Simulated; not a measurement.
# YbN, BLYP with spin-orbit coupling: a self-consistent calculation at fixed positions

Program: an electronic-structure code (development build), plane waves with its own PAW datasets. The cell matches entry 9008771 of the Crystallography Open Database, at 1.030 times its volume per atom.

## Input

Lengths are in Å, energies in eV and positions fractional. Keys for the starting density, mixing and convergence are left out.

```yaml
crystal:
  lattice:
    - [0.0, 2.416572, 2.416572]
    - [2.416572, 0.0, 2.416572]
    - [2.416572, 2.416572, 0.0]
  atoms:
    - { symbol: Yb, position: [0.0, 0.0, 0.0] }
    - { symbol: "N", position: [0.5, 0.5, 0.5] }
kpoints:
  mp_grid: { grid: [6, 6, 6], shift: [0.0, 0.0, 0.0] }
magnetization:
  noncollinear: true
  spin_orbit: true
scf:
  occupations: { method: gaussian, width: 0.0221 }
hamiltonian:
  pseudopotentials: { kind: paw_fr }
  xc: blyp
basis:
  ecutwfc: 420
```

## Result

- Free energy: -14222.5060 eV per cell, -7111.2530 eV per atom (its zero depends on the PAW datasets)
- Energy extrapolated to zero smearing: -14222.5058 eV per cell
- Valence electrons: 29
- k-points at the start of the run: 16
- Spin: spinor wavefunctions, with every site's spin moment under 0.01 μB

Electrons near each atom are the smooth valence density's integral over a sphere (radii in Å: Yb 1.40, N 1.02). The spheres may overlap, only waves up to 11 Å⁻¹ are summed, and the values aren't ionic charges.

| Atom | Electrons |
|---|---|
| Yb 1 | 22.17 |
| N 2 | 4.84 |

Long-wave Fourier components of the smooth valence density, as its integral over the cell times exp(-iG·r), in electrons:

| h k l | d, Å | Re | Im |
|---|---|---|---|
| 0 1 0 | 2.790 | 12.3 | 0.00 |
| 1 0 0 | 2.790 | 12.3 | 0.00 |
| 1 1 1 | 2.790 | 12.3 | 0.00 |
| 0 0 1 | 2.790 | 12.3 | 0.00 |
| 0 1 1 | 2.417 | 16.9 | 0.00 |
| 1 0 1 | 2.417 | 16.9 | 0.00 |
| 1 1 0 | 2.417 | 16.9 | 0.00 |
| 1 2 1 | 1.709 | 11.1 | 0.00 |
| 1 -1 0 | 1.709 | 11.1 | 0.00 |
| 2 1 1 | 1.709 | 11.1 | 0.00 |
| 0 1 -1 | 1.709 | 11.1 | 0.00 |
| 1 0 -1 | 1.709 | 11.1 | 0.00 |
| 1 1 2 | 1.709 | 11.1 | 0.00 |
| 0 2 1 | 1.457 | 6.60 | 0.00 |

This state isn't known to be the ground state.
